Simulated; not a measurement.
# Ba2Zn2S2O2, a composed functional: a self-consistent calculation at fixed positions

Program: an electronic-structure code (development build), plane waves with its own PAW datasets. The cell is strained, with displaced atoms. It was generated, and needn't be a real material.

## Input

Lengths are in Å, energies in eV and positions fractional. Keys for the starting density, mixing and convergence are left out.

```yaml
crystal:
  lattice:
    - [3.861224, -0.004171, 0.001475]
    - [1.937379, -6.254156, -0.025368]
    - [-0.002278, -0.024849, -5.947608]
  atoms:
    - { symbol: Ba, position: [0.366752, 0.21784, 0.724062] }
    - { symbol: Ba, position: [0.582756, 0.786576, 0.247145] }
    - { symbol: Zn, position: [0.147355, 0.802924, 0.750751] }
    - { symbol: Zn, position: [0.935848, 0.192984, 0.264379] }
    - { symbol: S, position: [0.669978, 0.598683, 0.758286] }
    - { symbol: S, position: [0.266604, 0.390141, 0.233005] }
    - { symbol: O, position: [0.007127, 0.9869, 0.018042] }
    - { symbol: O, position: [0.034477, 0.006178, 0.507415] }
kpoints:
  mp_grid: { grid: [5, 3, 3], shift: [0.5, 0.5, 0.0] }
magnetization:
  spin_polarized: false
scf:
  occupations: { method: cold, width: 0.1475 }
  lower_state_search: "off"
hamiltonian:
  pseudopotentials: { kind: paw }
  xc: { exchange: { rpbe: 0.17, slater: 0.83 }, correlation: pbesol }
basis:
  ecutwfc: 420
```

## Result

- Free energy: -20853.5344 eV per cell, -2606.6918 eV per atom (its zero depends on the PAW datasets)
- Energy extrapolated to zero smearing: -20853.5344 eV per cell
- Valence electrons: 68
- k-points at the start of the run: 23
- Spin: not polarised

Electrons near each atom are the smooth valence density's integral over a sphere (radii in Å: Ba 1.40, Zn 1.40, S 1.32, O 0.95). The spheres may overlap, only waves up to 11 Å⁻¹ are summed, and the values aren't ionic charges.

| Atom | Electrons |
|---|---|
| Ba 1 | 7.43 |
| Ba 2 | 7.42 |
| Zn 3 | 12.00 |
| Zn 4 | 12.16 |
| S 5 | 5.49 |
| S 6 | 5.48 |
| O 7 | 5.62 |
| O 8 | 5.69 |

Long-wave Fourier components of the smooth valence density, as the integral over the cell of the density times exp(-iG·r), in electrons:

| h k l | d, Å | Re | Im |
|---|---|---|---|
| 0 1 0 | 6.252 | 13.9 | 0.02 |
| 0 0 1 | 5.947 | -1.18 | -0.43 |
| 0 1 1 | 4.327 | -13.3 | 1.43 |
| 0 1 -1 | 4.291 | 11.4 | 3.29 |
| 1 1 0 | 3.692 | 15.3 | -6.61 |
| 1 0 0 | 3.687 | 14.6 | -6.69 |
| 1 1 1 | 3.139 | -8.19 | 4.32 |
| 1 0 -1 | 3.138 | -9.83 | 4.16 |
| 1 1 -1 | 3.134 | 8.04 | -0.95 |
| 1 0 1 | 3.129 | 9.10 | -2.61 |
| 0 2 0 | 3.126 | -9.33 | 0.34 |
| 0 0 2 | 2.974 | -19.3 | -1.31 |
| 1 2 0 | 2.836 | 11.7 | 1.53 |
| 1 -1 0 | 2.829 | 10.2 | 1.19 |

This state isn't known to be the ground state.
